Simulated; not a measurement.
# ZnSm, PBE: a self-consistent calculation at fixed positions

Program: an electronic-structure code (development build), plane waves with its own PAW datasets. The cell matches entry 1527550 of the Crystallography Open Database, at 1.015 times its volume per atom.

## Input

Lengths are in Å, energies in eV and positions fractional. Keys for the starting density, mixing and convergence are left out.

```yaml
crystal:
  lattice:
    - [3.639517, 0.0, 0.0]
    - [0.0, 3.639517, 0.0]
    - [0.0, 0.0, 3.639517]
  atoms:
    - { symbol: Zn, position: [0.5, 0.5, 0.5] }
    - { symbol: Sm, position: [0.0, 0.0, 0.0] }
kpoints:
  mp_grid: { grid: [5, 5, 5], shift: [0.0, 0.0, 0.0] }
magnetization:
  spin_polarized: false
scf:
  occupations: { method: fermi_dirac }
  lower_state_search: "off"
hamiltonian:
  pseudopotentials: { kind: paw }
  xc: pbe
basis:
  ecutwfc: 420
```

## Result

- Free energy: -11559.7578 eV per cell, -5779.8789 eV per atom (its zero depends on the PAW datasets)
- Energy extrapolated to zero smearing: -11559.3746 eV per cell
- Valence electrons: 28
- k-points at the start of the run: 10
- Spin: not polarised

Electrons near each atom are the smooth valence density's integral over a sphere (radii in Å: Zn 1.40, Sm 1.40). The spheres may overlap, only waves up to 11 Å⁻¹ are summed, and the values aren't ionic charges.

| Atom | Electrons |
|---|---|
| Zn 1 | 11.16 |
| Sm 2 | 13.81 |

Long-wave Fourier components of the smooth valence density, as its integral over the cell times exp(-iG·r), in electrons:

| h k l | d, Å | Re | Im |
|---|---|---|---|
| 0 0 1 | 3.639 | 0.87 | 0.00 |
| 0 1 0 | 3.639 | 0.87 | 0.00 |
| 1 0 0 | 3.639 | 0.87 | 0.00 |
| 0 1 1 | 2.574 | 15.0 | 0.00 |
| 0 1 -1 | 2.574 | 15.0 | 0.00 |
| 1 0 1 | 2.574 | 15.0 | 0.00 |
| 1 0 -1 | 2.574 | 15.0 | 0.00 |
| 1 1 0 | 2.574 | 15.0 | 0.00 |
| 1 -1 0 | 2.574 | 15.0 | 0.00 |
| 1 1 1 | 2.101 | -0.91 | 0.00 |
| 1 1 -1 | 2.101 | -0.91 | 0.00 |
| 1 -1 1 | 2.101 | -0.91 | 0.00 |
| 1 -1 -1 | 2.101 | -0.91 | 0.00 |
| 0 0 2 | 1.820 | 10.1 | 0.00 |

This state isn't known to be the ground state.
